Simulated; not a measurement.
# C2I2O2, r2SCAN: a self-consistent calculation at fixed positions

Program: an electronic-structure code (development build), plane waves with its own PAW datasets. The cell is a known structure type with other elements put in, then strained and with its atoms displaced. It was generated, and needn't be a real material.

## Input

Lengths are in Å, energies in eV and positions fractional. Keys for the starting density, mixing and convergence are left out.

```yaml
crystal:
  lattice:
    - [3.619618, 0.049605, -0.001573]
    - [0.049605, 3.628002, -0.019678]
    - [-0.003746, -0.046864, 8.687584]
  atoms:
    - { symbol: C, position: [0.746187, 0.722776, 0.392601] }
    - { symbol: C, position: [0.23459, 0.23043, 0.618295] }
    - { symbol: I, position: [0.264849, 0.223323, 0.181705] }
    - { symbol: I, position: [0.747014, 0.73434, 0.80987] }
    - { symbol: O, position: [0.700926, 0.261008, 0.489027] }
    - { symbol: O, position: [0.262013, 0.799426, 0.493622] }
kpoints:
  mp_grid: { grid: [5, 5, 2], shift: [0.5, 0.5, 0.0] }
magnetization:
  spin_polarized: false
scf:
  occupations: { method: fermi_dirac }
  lower_state_search: "off"
hamiltonian:
  pseudopotentials: { kind: paw }
  xc: r2scan
basis:
  ecutwfc: 500
```

## Result

- Free energy: -16679.3766 eV per cell, -2779.8961 eV per atom (its zero depends on the PAW datasets)
- Energy extrapolated to zero smearing: -16679.2889 eV per cell
- Valence electrons: 54
- k-points at the start of the run: 26
- Spin: not polarised

Electrons near each atom are the smooth valence density's integral over a sphere (radii in Å: C 1.06, I 1.40, O 0.95). The spheres may overlap, only waves up to 11 Å⁻¹ are summed, and the values aren't ionic charges.

| Atom | Electrons |
|---|---|
| C 1 | 2.95 |
| C 2 | 2.91 |
| I 3 | 14.86 |
| I 4 | 14.88 |
| O 5 | 5.37 |
| O 6 | 5.38 |

Long-wave Fourier components of the smooth valence density, as its integral over the cell times exp(-iG·r), in electrons:

| h k l | d, Å | Re | Im |
|---|---|---|---|
| 0 0 1 | 8.687 | -4.75 | -0.12 |
| 0 0 2 | 4.344 | -6.71 | 0.13 |
| 0 1 0 | 3.627 | 1.80 | -0.13 |
| 1 0 0 | 3.619 | -2.90 | -0.15 |
| 0 1 -1 | 3.360 | 16.5 | 1.94 |
| 1 0 -1 | 3.341 | 18.0 | -1.43 |
| 1 0 1 | 3.340 | -15.8 | 0.63 |
| 0 1 1 | 3.334 | -17.7 | -2.67 |
| 0 0 3 | 2.896 | -24.1 | -3.02 |
| 0 1 -2 | 2.799 | 17.4 | 1.49 |
| 1 0 -2 | 2.781 | 16.5 | -0.86 |
| 1 0 2 | 2.779 | -18.1 | -0.60 |
| 0 1 2 | 2.769 | -16.1 | -2.90 |
| 1 1 0 | 2.597 | -13.4 | -2.86 |

This state isn't known to be the ground state.
